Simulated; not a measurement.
# Bi2Br4Cu2S2, a composed functional: a self-consistent calculation at fixed positions

Program: an electronic-structure code (development build), plane waves with its own PAW datasets. The cell is a known structure type with other elements put in, then strained and with its atoms displaced. It was generated, and needn't be a real material.

## Input

Lengths are in Å, energies in eV and positions fractional. Keys for the starting density, mixing and convergence are left out.

```yaml
crystal:
  lattice:
    - [4.082249, 0.00045, -0.000366]
    - [2.040399, -6.579653, -0.008185]
    - [0.000792, -0.010761, -8.853395]
  atoms:
    - { symbol: Bi, position: [0.288884, 0.39333, 0.748197] }
    - { symbol: Bi, position: [0.703226, 0.606059, 0.251704] }
    - { symbol: Br, position: [0.354478, 0.293769, 0.440119] }
    - { symbol: Br, position: [0.637958, 0.706889, 0.93354] }
    - { symbol: Br, position: [0.638298, 0.700788, 0.560387] }
    - { symbol: Br, position: [0.353743, 0.290757, 0.062635] }
    - { symbol: Cu, position: [0.007428, 0.99362, 0.496854] }
    - { symbol: Cu, position: [0.00356, 0.999364, 0.99553] }
    - { symbol: S, position: [0.921401, 0.128171, 0.743487] }
    - { symbol: S, position: [0.064322, 0.862239, 0.250321] }
kpoints:
  mp_grid: { grid: [5, 3, 2], shift: [0.0, 0.0, 0.0] }
magnetization:
  spin_polarized: false
scf:
  occupations: { method: fermi_dirac }
  lower_state_search: "off"
hamiltonian:
  pseudopotentials: { kind: paw }
  xc: { exchange: { b88: 0.75, pbe: 0.25 }, correlation: pbe }
basis:
  ecutwfc: 420
```

## Result

- Free energy: -51104.3174 eV per cell, -5110.4317 eV per atom (its zero depends on the PAW datasets)
- Energy extrapolated to zero smearing: -51104.3003 eV per cell
- Valence electrons: 108
- k-points at the start of the run: 16
- Spin: not polarised

Electrons near each atom are the smooth valence density's integral over a sphere (radii in Å: Bi 1.40, Br 1.40, Cu 1.40, S 1.32). The spheres may overlap, only waves up to 11 Å⁻¹ are summed, and the values aren't ionic charges.

| Atom | Electrons |
|---|---|
| Bi 1 | 12.61 |
| Bi 2 | 12.63 |
| Br 3 | 6.07 |
| Br 4 | 6.05 |
| Br 5 | 6.08 |
| Br 6 | 6.06 |
| Cu 7 | 18.33 |
| Cu 8 | 18.27 |
| S 9 | 5.33 |
| S 10 | 5.36 |

Long-wave Fourier components of the smooth valence density, as its integral over the cell times exp(-iG·r), in electrons:

| h k l | d, Å | Re | Im |
|---|---|---|---|
| 0 0 1 | 8.853 | -0.66 | 0.31 |
| 0 1 0 | 6.580 | 16.1 | 0.86 |
| 0 1 1 | 5.287 | 13.9 | -0.24 |
| 0 1 -1 | 5.275 | -13.2 | -0.75 |
| 0 0 2 | 4.427 | 17.0 | 1.40 |
| 1 0 0 | 3.899 | 23.1 | -1.19 |
| 1 1 0 | 3.899 | 21.8 | -0.43 |
| 0 1 2 | 3.677 | 37.7 | 1.74 |
| 0 1 -2 | 3.669 | 39.3 | -0.96 |
| 1 1 1 | 3.569 | -9.90 | -0.13 |
| 1 0 -1 | 3.569 | -10.3 | 0.02 |
| 1 0 1 | 3.568 | 10.3 | 0.55 |
| 1 1 -1 | 3.567 | 9.51 | -0.08 |
| 0 2 0 | 3.290 | 22.2 | 1.03 |

This state isn't known to be the ground state.
